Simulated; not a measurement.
# Er2H6O6, r2SCAN: a self-consistent calculation at fixed positions

Program: an electronic-structure code (development build), plane waves with its own PAW datasets. The cell is a known structure type with other elements put in, at an estimated volume. It was generated, and needn't be a real material.

## Input

Lengths are in Å, energies in eV and positions fractional. Keys for the starting density, mixing and convergence are left out.

```yaml
crystal:
  lattice:
    - [6.31093, 0.0, 0.0]
    - [-3.155465, 5.46543, 0.0]
    - [0.0, 0.0, 3.591186]
  atoms:
    - { symbol: Er, position: [0.33333, 0.66667, 0.25] }
    - { symbol: Er, position: [0.66666, 0.33333, 0.75] }
    - { symbol: H, position: [0.29, 0.15, 0.25] }
    - { symbol: H, position: [0.14, 0.29, 0.75] }
    - { symbol: H, position: [0.85, 0.14, 0.25] }
    - { symbol: H, position: [0.71, 0.85, 0.75] }
    - { symbol: H, position: [0.86, 0.71, 0.25] }
    - { symbol: H, position: [0.15, 0.86, 0.75] }
    - { symbol: O, position: [0.3947, 0.3109, 0.25] }
    - { symbol: O, position: [0.0838, 0.3947, 0.75] }
    - { symbol: O, position: [0.6891, 0.0838, 0.25] }
    - { symbol: O, position: [0.6053, 0.6891, 0.75] }
    - { symbol: O, position: [0.9162, 0.6053, 0.25] }
    - { symbol: O, position: [0.3109, 0.9162, 0.75] }
kpoints:
  mp_grid: { grid: [4, 4, 5], shift: [0.0, 0.0, 0.5] }
magnetization:
  spin_polarized: false
scf:
  occupations: { method: fermi_dirac, width: 0.0264 }
  lower_state_search: standard
hamiltonian:
  pseudopotentials: { kind: paw }
  xc: r2scan
basis:
  ecutwfc: 500
```

## Result

- Free energy: -27710.1729 eV per cell, -1979.2981 eV per atom (its zero depends on the PAW datasets)
- Energy extrapolated to zero smearing: -27710.1061 eV per cell
- Valence electrons: 86
- k-points at the start of the run: 42 (the crystal's symmetry wasn't imposed)
- Spin: not polarised

Electrons near each atom are the smooth valence density's integral over a sphere (radii in Å: Er 1.40, H 0.66, O 0.95). The spheres may overlap, only waves up to 11 Å⁻¹ are summed, and the values aren't ionic charges.

| Atom | Electrons |
|---|---|
| Er 1 | 19.78 |
| Er 2 | 19.78 |
| H 3 | 1.28 |
| H 4 | 1.28 |
| H 5 | 1.28 |
| H 6 | 1.28 |
| H 7 | 1.28 |
| H 8 | 1.28 |
| O 9 | 5.95 |
| O 10 | 5.95 |
| O 11 | 5.95 |
| O 12 | 5.95 |
| O 13 | 5.95 |
| O 14 | 5.95 |

Long-wave Fourier components of the smooth valence density, as its integral over the cell times exp(-iG·r), in electrons:

| h k l | d, Å | Re | Im |
|---|---|---|---|
| 0 1 0 | 5.465 | -20.7 | 0.00 |
| 1 0 0 | 5.465 | -20.7 | 0.00 |
| 1 -1 0 | 5.465 | -20.7 | 0.00 |
| 1 1 0 | 3.155 | 18.2 | 0.00 |
| 1 -2 0 | 3.155 | 18.2 | 0.00 |
| 2 -1 0 | 3.155 | 18.2 | 0.00 |
| 0 1 1 | 3.001 | 16.9 | 0.02 |
| 0 1 -1 | 3.001 | -16.9 | 0.02 |
| 1 0 1 | 3.001 | -16.9 | -0.02 |
| 1 0 -1 | 3.001 | 16.9 | -0.01 |
| 1 -1 1 | 3.001 | 16.9 | 0.02 |
| 1 -1 -1 | 3.001 | -16.9 | 0.01 |
| 0 2 0 | 2.733 | -14.9 | 0.00 |
| 2 0 0 | 2.733 | -14.9 | 0.00 |

This state isn't known to be the ground state.
